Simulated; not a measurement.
# S, r2SCAN: a self-consistent calculation at fixed positions

Program: an electronic-structure code (development build), plane waves with its own PAW datasets. The cell is a known structure type with other elements put in, at an estimated volume. It was generated, and needn't be a real material.

## Input

Lengths are in Å, energies in eV and positions fractional. Keys for the starting density, mixing and convergence are left out.

```yaml
crystal:
  lattice:
    - [-2.196648, 2.196648, 2.196648]
    - [2.196648, -2.196648, 2.196648]
    - [2.196648, 2.196648, -2.196648]
  atoms:
    - { symbol: S, position: [0.0, 0.0, 0.0] }
kpoints:
  mp_grid: { grid: [6, 6, 6], shift: [0.5, 0.5, 0.5] }
magnetization:
  spin_polarized: false
scf:
  occupations: { method: gaussian, width: 0.0873 }
  lower_state_search: "off"
hamiltonian:
  pseudopotentials: { kind: paw }
  xc: r2scan
basis:
  ecutwfc: 500
```

## Result

- Free energy: -902.7363 eV per cell, -902.7363 eV per atom (its zero depends on the PAW datasets)
- Energy extrapolated to zero smearing: -902.7318 eV per cell
- Valence electrons: 6
- k-points at the start of the run: 14
- Spin: not polarised

Electrons near each atom are the smooth valence density's integral over a sphere (radii in Å: S 1.32). The spheres may overlap, only waves up to 11 Å⁻¹ are summed, and the values aren't ionic charges.

| Atom | Electrons |
|---|---|
| S 1 | 4.61 |

Long-wave Fourier components of the smooth valence density, as its integral over the cell times exp(-iG·r), in electrons:

| h k l | d, Å | Re | Im |
|---|---|---|---|
| 0 0 1 | 3.107 | 2.56 | 0.00 |
| 0 1 0 | 3.107 | 2.56 | 0.00 |
| 0 1 -1 | 3.107 | 2.56 | 0.00 |
| 1 0 0 | 3.107 | 2.56 | 0.00 |
| 1 0 -1 | 3.107 | 2.56 | 0.00 |
| 1 -1 0 | 3.107 | 2.56 | 0.00 |
| 1 1 -1 | 2.197 | 1.10 | 0.00 |
| 1 -1 1 | 2.197 | 1.10 | 0.00 |
| 1 -1 -1 | 2.197 | 1.10 | 0.00 |
| 0 1 1 | 1.794 | 0.44 | 0.00 |
| 0 1 -2 | 1.794 | 0.44 | 0.00 |
| 1 0 1 | 1.794 | 0.44 | 0.00 |
| 1 0 -2 | 1.794 | 0.44 | 0.00 |
| 1 -2 0 | 1.794 | 0.44 | 0.00 |

This state isn't known to be the ground state.
